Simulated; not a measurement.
# B2Y, r2SCANh: a self-consistent calculation at fixed positions

Program: an electronic-structure code (development build), plane waves with its own PAW datasets. The cell is a known structure type with other elements put in, then strained and with its atoms displaced. It was generated, and needn't be a real material.

## Input

Lengths are in Å, energies in eV and positions fractional. Keys for the starting density, mixing and convergence are left out.

```yaml
crystal:
  lattice:
    - [3.410129, -0.00654, 0.026488]
    - [-1.710728, 2.82065, 0.043116]
    - [0.030259, 0.074345, 3.708656]
  atoms:
    - { symbol: B, position: [0.338877, 0.666301, 0.49634] }
    - { symbol: B, position: [0.676705, 0.348788, 0.487546] }
    - { symbol: "Y", position: [0.98611, 0.00762, 0.993412] }
kpoints:
  mp_grid: { grid: [4, 5, 3], shift: [0, 0, 0] }
magnetization:
  spin_polarized: false
scf:
  occupations: { method: fermi_dirac }
hamiltonian:
  pseudopotentials: { kind: paw }
  xc: r2scanh
basis:
  ecutwfc: 500
```

## Result

The hybrid ran on the mesh above. Its free energy and density were then corrected to a 6×6×5 mesh, by adding the change that an r2SCAN run showed between the two meshes.

- Free energy: -4174.3440 eV per cell, -1391.4480 eV per atom (its zero depends on the PAW datasets)
- Valence electrons: 17
- k-points at the start of the run: 31
- Spin: not polarised

Electrons near each atom are the smooth valence density's integral over a sphere (radii in Å: B 1.15, Y 1.40). The spheres may overlap, only waves up to 11 Å⁻¹ are summed, and the values aren't ionic charges.

| Atom | Electrons |
|---|---|
| B 1 | 2.98 |
| B 2 | 2.97 |
| Y 3 | 9.15 |

Long-wave Fourier components of the smooth valence density, as the integral over the cell of the density times exp(-iG·r), in electrons:

| h k l | d, Å | Re | Im |
|---|---|---|---|
| 0 0 1 | 3.706 | 2.89 | 0.08 |
| 1 -1 0 | 2.922 | 3.75 | 0.70 |
| 1 0 0 | 2.911 | 3.71 | 0.51 |
| 0 1 0 | 2.816 | 3.48 | -0.17 |
| 1 0 1 | 2.329 | 4.59 | 0.47 |
| 1 -1 -1 | 2.303 | 4.47 | 0.29 |
| 1 -1 1 | 2.287 | 4.28 | 0.66 |
| 0 1 1 | 2.287 | 4.47 | -0.02 |
| 1 0 -1 | 2.252 | 4.22 | 0.08 |
| 0 1 -1 | 2.200 | 4.18 | -0.38 |
| 0 0 2 | 1.853 | 2.90 | 0.25 |
| 2 -1 0 | 1.705 | 2.18 | 0.40 |
| 1 -2 0 | 1.647 | 1.88 | 0.32 |
| 1 1 0 | 1.641 | 1.88 | 0.04 |

This state isn't known to be the ground state.
